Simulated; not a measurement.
# Si3KO6, r2SCAN: a self-consistent calculation at fixed positions

Program: an electronic-structure code (development build), plane waves with its own PAW datasets. The cell is a known structure type with other elements put in, then strained and with its atoms displaced. It was generated, and needn't be a real material.

## Input

Lengths are in Å, energies in eV and positions fractional. Keys for the starting density, mixing and convergence are left out.

```yaml
crystal:
  lattice:
    - [3.943003, 2.787044, -0.046555]
    - [3.88305, -2.701599, -0.044103]
    - [2.007021, 0.024119, -6.829311]
  atoms:
    - { symbol: Si, position: [0.713388, 0.28723, 0.499311] }
    - { symbol: Si, position: [0.30164, 0.191553, 0.308302] }
    - { symbol: Si, position: [0.802761, 0.676368, 0.693674] }
    - { symbol: K, position: [0.006164, 0.986559, 0.999928] }
    - { symbol: O, position: [0.39872, 0.311653, 0.458138] }
    - { symbol: O, position: [0.693444, 0.615142, 0.542559] }
    - { symbol: O, position: [0.502362, 0.074909, 0.124391] }
    - { symbol: O, position: [0.91621, 0.49827, 0.881442] }
    - { symbol: O, position: [0.782237, 0.01985, 0.69247] }
    - { symbol: O, position: [0.972752, 0.230207, 0.312275] }
kpoints:
  mp_grid: { grid: [4, 4, 3], shift: [0.5, 0.0, 0.5] }
magnetization:
  spin_polarized: false
scf:
  occupations: { method: fermi_dirac, width: 0.0867 }
  lower_state_search: "off"
hamiltonian:
  pseudopotentials: { kind: paw }
  xc: r2scan
basis:
  ecutwfc: 500
```

## Result

- Free energy: -6875.3190 eV per cell, -687.5319 eV per atom (its zero depends on the PAW datasets)
- Energy extrapolated to zero smearing: -6875.3032 eV per cell
- Valence electrons: 57
- k-points at the start of the run: 24
- Spin: not polarised

Electrons near each atom are the smooth valence density's integral over a sphere (radii in Å: Si 1.40, K 1.40, O 0.95). The spheres may overlap, only waves up to 11 Å⁻¹ are summed, and the values aren't ionic charges.

| Atom | Electrons |
|---|---|
| Si 1 | 7.55 |
| Si 2 | 7.45 |
| Si 3 | 7.86 |
| K 4 | 8.00 |
| O 5 | 6.08 |
| O 6 | 6.15 |
| O 7 | 5.84 |
| O 8 | 5.86 |
| O 9 | 6.00 |
| O 10 | 6.08 |

Long-wave Fourier components of the smooth valence density, as its integral over the cell times exp(-iG·r), in electrons:

| h k l | d, Å | Re | Im |
|---|---|---|---|
| 0 0 1 | 6.806 | -3.81 | -0.06 |
| 1 0 0 | 4.469 | 5.71 | 12.4 |
| 0 1 0 | 4.382 | 5.42 | -11.2 |
| 1 0 1 | 4.079 | -1.04 | 1.26 |
| 0 1 1 | 4.010 | -1.10 | -0.71 |
| 1 1 1 | 3.779 | -2.02 | 0.31 |
| 1 1 0 | 3.741 | -4.45 | -0.10 |
| 1 0 -1 | 3.467 | 18.4 | -7.51 |
| 0 1 -1 | 3.427 | 18.3 | 7.38 |
| 0 0 2 | 3.403 | 6.78 | 0.19 |
| 1 1 2 | 2.991 | 8.56 | 0.55 |
| 1 0 2 | 2.970 | 1.54 | 7.90 |
| 0 1 2 | 2.943 | 1.81 | -7.63 |
| 1 1 -1 | 2.935 | 3.29 | -0.09 |

This state isn't known to be the ground state.
